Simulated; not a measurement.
# Ir2Si2Lu, PBE: a self-consistent calculation at fixed positions

Program: an electronic-structure code (development build), plane waves with its own PAW datasets. The cell is a known structure type with other elements put in, then strained and with its atoms displaced. It was generated, and needn't be a real material.

## Input

Lengths are in Å, energies in eV and positions fractional. Keys for the starting density, mixing and convergence are left out.

```yaml
crystal:
  lattice:
    - [-0.005313, 3.993685, -0.011573]
    - [4.065539, -0.005313, -0.014022]
    - [2.047002, 2.008126, -4.924976]
  atoms:
    - { symbol: Ir, position: [0.761689, 0.252403, 0.500245] }
    - { symbol: Ir, position: [0.2499, 0.737954, 0.505913] }
    - { symbol: Si, position: [0.365992, 0.371224, 0.248527] }
    - { symbol: Si, position: [0.628255, 0.630905, 0.741644] }
    - { symbol: Lu, position: [0.017145, 0.014453, 0.993531] }
kpoints:
  mp_grid: { grid: [5, 5, 4], shift: [0.5, 0.0, 0.5] }
magnetization:
  spin_polarized: false
scf:
  occupations: { method: gaussian, width: 0.016 }
  lower_state_search: "off"
hamiltonian:
  pseudopotentials: { kind: paw }
  xc: pbe
basis:
  ecutwfc: 420
```

## Result

- Free energy: -39879.5044 eV per cell, -7975.9009 eV per atom (its zero depends on the PAW datasets)
- Energy extrapolated to zero smearing: -39879.5044 eV per cell
- Valence electrons: 67
- k-points at the start of the run: 50
- Spin: not polarised

Electrons near each atom are the smooth valence density's integral over a sphere (radii in Å: Ir 1.40, Si 1.40, Lu 1.40). The spheres may overlap, only waves up to 11 Å⁻¹ are summed, and the values aren't ionic charges.

| Atom | Electrons |
|---|---|
| Ir 1 | 16.43 |
| Ir 2 | 16.43 |
| Si 3 | 4.18 |
| Si 4 | 4.33 |
| Lu 5 | 22.85 |

Long-wave Fourier components of the smooth valence density, as its integral over the cell times exp(-iG·r), in electrons:

| h k l | d, Å | Re | Im |
|---|---|---|---|
| 0 0 1 | 4.912 | -6.45 | 1.40 |
| 0 1 1 | 3.766 | 17.3 | -1.03 |
| 0 1 0 | 3.747 | 15.6 | -1.77 |
| 1 0 1 | 3.707 | 16.1 | -1.39 |
| 1 0 0 | 3.692 | 17.5 | -2.14 |
| 1 -1 0 | 2.853 | -0.45 | 1.06 |
| 1 1 1 | 2.845 | -0.64 | -2.04 |
| 0 1 2 | 2.559 | 16.2 | -0.10 |
| 0 1 -1 | 2.542 | 17.2 | -2.00 |
| 1 0 2 | 2.539 | 16.2 | -0.33 |
| 1 0 -1 | 2.525 | 15.1 | -2.26 |
| 1 1 2 | 2.472 | 30.8 | -2.48 |
| 1 -1 -1 | 2.468 | 30.8 | -1.63 |
| 1 -1 1 | 2.466 | 30.8 | -1.02 |

This state isn't known to be the ground state.
